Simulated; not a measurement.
# Cd2S2Cs2H2, PBE: a self-consistent calculation at fixed positions

Program: an electronic-structure code (development build), plane waves with its own PAW datasets. The cell is a known structure type with other elements put in, at an estimated volume. It was generated, and needn't be a real material.

## Input

Lengths are in Å, energies in eV and positions fractional. Keys for the starting density, mixing and convergence are left out.

```yaml
crystal:
  lattice:
    - [4.246141, 0.0, 0.0]
    - [-2.123071, 3.677266, 0.0]
    - [0.0, 0.0, 11.853347]
  atoms:
    - { symbol: Cd, position: [0.3333, 0.6667, 0.00791] }
    - { symbol: Cd, position: [0.6666, 0.3333, 0.50791] }
    - { symbol: S, position: [0.0, 0.0, 0.0892] }
    - { symbol: S, position: [0.0, 0.0, 0.5892] }
    - { symbol: Cs, position: [0.3333, 0.6667, 0.3433] }
    - { symbol: Cs, position: [0.6666, 0.3333, 0.8433] }
    - { symbol: H, position: [0.0, 0.0, 0.18] }
    - { symbol: H, position: [0.0, 0.0, 0.68] }
kpoints:
  mp_grid: { grid: [5, 5, 2], shift: [0.0, 0.0, 0.0] }
magnetization:
  spin_polarized: false
scf:
  occupations: { method: fermi_dirac }
  lower_state_search: "off"
hamiltonian:
  pseudopotentials: { kind: paw }
  xc: pbe
basis:
  ecutwfc: 420
```

## Result

- Free energy: -29681.7243 eV per cell, -3710.2155 eV per atom (its zero depends on the PAW datasets)
- Energy extrapolated to zero smearing: -29681.7025 eV per cell
- Valence electrons: 72
- k-points at the start of the run: 18
- Spin: not polarised

Electrons near each atom are the smooth valence density's integral over a sphere (radii in Å: Cd 1.40, S 1.32, Cs 1.40, H 0.66). The spheres may overlap, only waves up to 11 Å⁻¹ are summed, and the values aren't ionic charges.

| Atom | Electrons |
|---|---|
| Cd 1 | 18.93 |
| Cd 2 | 18.93 |
| S 3 | 5.83 |
| S 4 | 5.83 |
| Cs 5 | 6.76 |
| Cs 6 | 6.76 |
| H 7 | 1.10 |
| H 8 | 1.10 |

Long-wave Fourier components of the smooth valence density, as its integral over the cell times exp(-iG·r), in electrons:

| h k l | d, Å | Re | Im |
|---|---|---|---|
| 0 0 2 | 5.927 | 33.7 | -1.48 |
| 0 1 0 | 3.677 | -11.1 | 0.00 |
| 1 0 0 | 3.677 | -11.1 | -0.01 |
| 1 -1 0 | 3.677 | -11.1 | -0.01 |
| 0 1 1 | 3.512 | 6.80 | 22.0 |
| 0 1 -1 | 3.512 | -6.80 | 22.0 |
| 1 0 1 | 3.512 | -6.79 | -22.0 |
| 1 0 -1 | 3.512 | 6.81 | -22.0 |
| 1 -1 1 | 3.512 | 6.79 | 22.0 |
| 1 -1 -1 | 3.512 | -6.81 | 22.0 |
| 0 1 2 | 3.125 | -11.0 | -7.94 |
| 0 1 -2 | 3.125 | -11.0 | 7.94 |
| 1 0 2 | 3.125 | -11.0 | -7.95 |
| 1 0 -2 | 3.125 | -11.0 | 7.94 |

This state isn't known to be the ground state.
